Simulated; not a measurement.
# Cu2Al4, PBE0: a self-consistent calculation at fixed positions

Program: an electronic-structure code (development build), plane waves with its own PAW datasets. The cell is strained, with displaced atoms. It was generated, and needn't be a real material.

## Input

Lengths are in Å, energies in eV and positions fractional. Keys for the starting density, mixing and convergence are left out.

```yaml
crystal:
  lattice:
    - [-0.072429, -0.125735, 4.650062]
    - [3.041544, -3.145605, 2.358187]
    - [3.085212, 3.116845, -2.448289]
  atoms:
    - { symbol: Cu, position: [0.236819, 0.01138, 0.009212] }
    - { symbol: Cu, position: [0.735653, 0.992185, 0.007928] }
    - { symbol: Al, position: [0.695945, 0.479374, 0.853374] }
    - { symbol: Al, position: [0.155047, 0.178452, 0.476533] }
    - { symbol: Al, position: [0.364312, 0.471497, 0.190171] }
    - { symbol: Al, position: [0.849839, 0.813885, 0.452804] }
kpoints:
  mp_grid: { grid: [3, 3, 3], shift: [0, 0, 0] }
magnetization:
  spin_polarized: false
scf:
  occupations: { method: methfessel_paxton, width: 0.021 }
hamiltonian:
  pseudopotentials: { kind: paw }
  xc: pbe0
basis:
  ecutwfc: 420
```

## Result

The hybrid ran on the mesh above. Its free energy and density were then corrected to a 5×4×4 mesh, by adding the change that a PBE run showed between the two meshes.

- Free energy: -15400.9434 eV per cell, -2566.8239 eV per atom (its zero depends on the PAW datasets)
- Valence electrons: 50
- k-points at the start of the run: 14
- Spin: not polarised

Electrons near each atom are the smooth valence density's integral over a sphere (radii in Å: Cu 1.40, Al 1.40). The spheres may overlap, only waves up to 11 Å⁻¹ are summed, and the values aren't ionic charges.

| Atom | Electrons |
|---|---|
| Cu 1 | 19.14 |
| Cu 2 | 19.16 |
| Al 3 | 2.21 |
| Al 4 | 2.20 |
| Al 5 | 2.18 |
| Al 6 | 2.19 |

Long-wave Fourier components of the smooth valence density, as its integral over the cell times exp(-iG·r), in electrons:

| h k l | d, Å | Re | Im |
|---|---|---|---|
| 0 1 0 | 4.356 | 31.6 | -0.79 |
| 0 0 1 | 4.310 | 31.8 | -2.59 |
| 1 1 -1 | 3.799 | -2.12 | -0.56 |
| 1 0 -1 | 3.756 | -0.22 | 0.26 |
| 1 1 0 | 3.647 | -2.08 | -0.19 |
| 1 0 0 | 3.611 | 0.06 | 0.16 |
| 0 1 -1 | 3.065 | 28.5 | 1.22 |
| 0 1 1 | 3.062 | 28.5 | -2.07 |
| 1 1 -2 | 2.418 | -1.59 | -0.30 |
| 1 0 -2 | 2.406 | 0.28 | -0.04 |
| 1 2 -1 | 2.404 | -2.97 | -0.39 |
| 1 -1 -1 | 2.371 | 1.46 | 0.29 |
| 1 2 0 | 2.363 | -3.23 | -0.23 |
| 1 -1 0 | 2.334 | 1.44 | 0.15 |

This state isn't known to be the ground state.
